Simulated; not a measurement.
# In2Ti2S2, HSE06: a self-consistent calculation at fixed positions

Program: an electronic-structure code (development build), plane waves with its own PAW datasets. The cell is a known structure type with other elements put in, at an estimated volume. It was generated, and needn't be a real material.

## Input

Lengths are in Å, energies in eV and positions fractional. Keys for the starting density, mixing and convergence are left out.

```yaml
crystal:
  lattice:
    - [3.68375403, 0.0, 0.0]
    - [0.0, 3.68375403, 0.0]
    - [0.0, 0.0, 8.10221868]
  atoms:
    - { symbol: In, position: [0.0, 0.0, 0.0], spin: 0.0 }
    - { symbol: In, position: [0.5, 0.5, 0.0], spin: 0.0 }
    - { symbol: Ti, position: [0.0, 0.5, 0.275], spin: 1.0 }
    - { symbol: Ti, position: [0.5, 0.0, 0.725], spin: -1.0 }
    - { symbol: S, position: [0.0, 0.5, 0.617], spin: 0.0 }
    - { symbol: S, position: [0.5, 0.0, 0.383], spin: 0.0 }
kpoints:
  mp_grid: { grid: [5, 5, 3], shift: [0, 0, 0] }
magnetization:
  spin_polarized: true
scf:
  occupations: { method: methfessel_paxton, width: 0.0224 }
hamiltonian:
  pseudopotentials: { kind: paw }
  xc: hse06
basis:
  ecutwfc: 420
```

## Result

- Free energy: -18008.9506 eV per cell, -3001.4918 eV per atom (its zero depends on the PAW datasets)
- Energy extrapolated to zero smearing: -18008.9506 eV per cell
- Valence electrons: 62
- k-points at the start of the run: 12
- Spin: collinear
- Total spin moment of the cell: about 0.1 μB

Electrons near each atom are the smooth valence density's integral over a sphere (radii in Å: In 1.40, Ti 1.40, S 1.32). The spheres may overlap, only waves up to 11 Å⁻¹ are summed, and the values aren't ionic charges. The spin moments are the program's own, from other spheres that don't overlap.

| Atom | Electrons | Spin moment, μB |
|---|---|---|
| In 1 | 11.97 | 0.00 |
| In 2 | 11.97 | 0.00 |
| Ti 3 | 10.59 | 0.36 |
| Ti 4 | 10.59 | -0.29 |
| S 5 | 5.28 | 0.02 |
| S 6 | 5.28 | -0.02 |

Long-wave Fourier components of the smooth valence density, as its integral over the cell times exp(-iG·r), in electrons:

| h k l | d, Å | Re | Im |
|---|---|---|---|
| 0 0 1 | 8.102 | 12.4 | 0.00 |
| 0 0 2 | 4.051 | 2.91 | 0.00 |
| 0 1 1 | 3.353 | 0.00 | 11.2 |
| 0 1 -1 | 3.353 | 0.00 | -11.2 |
| 1 0 1 | 3.353 | 0.00 | -11.2 |
| 1 0 -1 | 3.353 | 0.00 | 11.2 |
| 0 1 2 | 2.725 | 0.00 | 0.36 |
| 0 1 -2 | 2.725 | 0.00 | -0.36 |
| 1 0 2 | 2.725 | 0.00 | -0.36 |
| 1 0 -2 | 2.725 | 0.00 | 0.36 |
| 0 0 3 | 2.701 | 21.8 | 0.00 |
| 1 1 0 | 2.605 | -3.48 | 0.00 |
| 1 -1 0 | 2.605 | -3.48 | 0.00 |
| 1 1 1 | 2.480 | 16.9 | 0.00 |

This state isn't known to be the ground state. A hybrid can settle in a wrong state on a partly filled d or f shell, so these values are doubtful.
